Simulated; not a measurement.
# ScB2, a composed functional: a self-consistent calculation at fixed positions

Program: an electronic-structure code (development build), plane waves with its own PAW datasets. The cell is strained, with displaced atoms. It was generated, and needn't be a real material.

## Input

Lengths are in Å, energies in eV and positions fractional. Keys for the starting density, mixing and convergence are left out.

```yaml
crystal:
  lattice:
    - [1.599984, 2.721679, -0.112772]
    - [-1.509095, 2.669204, -0.067682]
    - [-0.050386, -0.116423, 3.529862]
  atoms:
    - { symbol: Sc, position: [0.009963, 0.978958, 0.984744] }
    - { symbol: B, position: [0.331318, 0.334346, 0.493089] }
    - { symbol: B, position: [0.650494, 0.687444, 0.475812] }
kpoints:
  mp_grid: { grid: [4, 4, 3], shift: [0, 0, 0] }
magnetization:
  spin_polarized: false
scf:
  occupations: { method: methfessel_paxton, width: 0.0191 }
hamiltonian:
  pseudopotentials: { kind: paw }
  xc:
    exchange: pbe
    correlation: pbe
    exx: { coeff: 0.305, omega: 0.308 }
basis:
  ecutwfc: 420
```

## Result

The hybrid ran on the mesh above. Its free energy and density were then corrected to a 7×7×5 mesh, by adding the change that a PBE run showed between the two meshes.

- Free energy: -2450.5711 eV per cell, -816.8570 eV per atom (its zero depends on the PAW datasets)
- Valence electrons: 17
- k-points at the start of the run: 26
- Spin: not polarised

Electrons near each atom are the smooth valence density's integral over a sphere (radii in Å: Sc 1.40, B 1.15). The spheres may overlap, only waves up to 11 Å⁻¹ are summed, and the values aren't ionic charges.

| Atom | Electrons |
|---|---|
| Sc 1 | 9.91 |
| B 2 | 3.28 |
| B 3 | 3.28 |

Long-wave Fourier components of the smooth valence density, as its integral over the cell times exp(-iG·r), in electrons:

| h k l | d, Å | Re | Im |
|---|---|---|---|
| 0 0 1 | 3.523 | 3.63 | 0.34 |
| 1 0 0 | 2.729 | 4.41 | -0.45 |
| 1 1 0 | 2.690 | 4.43 | 0.41 |
| 0 1 0 | 2.654 | 4.52 | 0.83 |
| 1 0 -1 | 2.220 | 5.36 | -0.76 |
| 1 1 -1 | 2.209 | 5.48 | -0.22 |
| 0 1 -1 | 2.129 | 4.91 | 0.06 |
| 0 1 1 | 2.110 | 4.87 | 0.99 |
| 1 0 1 | 2.100 | 5.03 | 0.27 |
| 1 1 1 | 2.073 | 4.73 | 0.74 |
| 0 0 2 | 1.762 | 3.73 | 0.73 |
| 2 1 0 | 1.575 | 2.76 | 0.03 |
| 1 -1 0 | 1.553 | 2.59 | -0.48 |
| 1 2 0 | 1.532 | 2.46 | 0.49 |

This state isn't known to be the ground state.
